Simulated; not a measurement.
# S8Os6Sc2, a composed functional: a self-consistent calculation at fixed positions

Program: an electronic-structure code (development build), plane waves with its own PAW datasets. The cell is a known structure type with other elements put in, at an estimated volume. It was generated, and needn't be a real material.

## Input

Lengths are in Å, energies in eV and positions fractional. Keys for the starting density, mixing and convergence are left out.

```yaml
crystal:
  lattice:
    - [3.55049, 0.0, 0.0]
    - [1.775245, -7.098453, 0.0]
    - [0.0, 0.0, -11.816514]
  atoms:
    - { symbol: S, position: [0.646, 0.708, 0.75] }
    - { symbol: S, position: [0.354, 0.292, 0.25] }
    - { symbol: Os, position: [0.2014, 0.5972, 0.3918] }
    - { symbol: Os, position: [0.7986, 0.4028, 0.8918] }
    - { symbol: Os, position: [0.7986, 0.4028, 0.6082] }
    - { symbol: Os, position: [0.2014, 0.5972, 0.1082] }
    - { symbol: S, position: [0.368, 0.264, 0.75] }
    - { symbol: S, position: [0.632, 0.736, 0.25] }
    - { symbol: Sc, position: [0.5, 0.0, 0.0] }
    - { symbol: Sc, position: [0.5, 0.0, 0.5] }
    - { symbol: S, position: [0.153, 0.694, 0.892] }
    - { symbol: S, position: [0.847, 0.306, 0.392] }
    - { symbol: S, position: [0.847, 0.306, 0.108] }
    - { symbol: S, position: [0.153, 0.694, 0.608] }
    - { symbol: Os, position: [0.0106, 0.9788, 0.75] }
    - { symbol: Os, position: [0.9894, 0.0212, 0.25] }
kpoints:
  mp_grid: { grid: [5, 3, 2], shift: [0.0, 0.0, 0.5] }
magnetization:
  spin_polarized: false
scf:
  occupations: { method: methfessel_paxton, width: 0.1989 }
  lower_state_search: "off"
hamiltonian:
  pseudopotentials: { kind: paw }
  xc: { exchange: b88, correlation: vwn5 }
basis:
  ecutwfc: 420
```

## Result

- Free energy: -80764.2788 eV per cell, -5047.7674 eV per atom (its zero depends on the PAW datasets)
- Energy extrapolated to zero smearing: -80764.2739 eV per cell
- Valence electrons: 166
- k-points at the start of the run: 8
- Spin: not polarised

Electrons near each atom are the smooth valence density's integral over a sphere (radii in Å: S 1.32, Os 1.40, Sc 1.40). The spheres may overlap, only waves up to 11 Å⁻¹ are summed, and the values aren't ionic charges.

| Atom | Electrons |
|---|---|
| S 1 | 5.47 |
| S 2 | 5.47 |
| Os 3 | 14.50 |
| Os 4 | 14.50 |
| Os 5 | 14.50 |
| Os 6 | 14.50 |
| S 7 | 5.36 |
| S 8 | 5.36 |
| Sc 9 | 9.24 |
| Sc 10 | 9.24 |
| S 11 | 5.40 |
| S 12 | 5.40 |
| S 13 | 5.40 |
| S 14 | 5.40 |
| Os 15 | 14.59 |
| Os 16 | 14.59 |

Long-wave Fourier components of the smooth valence density, as its integral over the cell times exp(-iG·r), in electrons:

| h k l | d, Å | Re | Im |
|---|---|---|---|
| 0 1 0 | 7.098 | -9.91 | 0.00 |
| 0 1 1 | 6.085 | 5.12 | 0.00 |
| 0 1 -1 | 6.085 | -5.12 | 0.00 |
| 0 0 2 | 5.908 | -12.6 | 0.00 |
| 0 1 2 | 4.541 | -14.9 | 0.00 |
| 0 1 -2 | 4.541 | -14.9 | 0.00 |
| 0 2 0 | 3.549 | 26.8 | 0.00 |
| 1 0 0 | 3.444 | 18.3 | 0.00 |
| 1 1 0 | 3.444 | 18.3 | 0.00 |
| 0 1 3 | 3.444 | 13.1 | 0.00 |
| 0 1 -3 | 3.444 | -13.1 | 0.00 |
| 0 2 1 | 3.399 | -22.5 | 0.00 |
| 0 2 -1 | 3.399 | 22.5 | 0.00 |
| 1 0 1 | 3.307 | -16.7 | 0.00 |

This state isn't known to be the ground state.
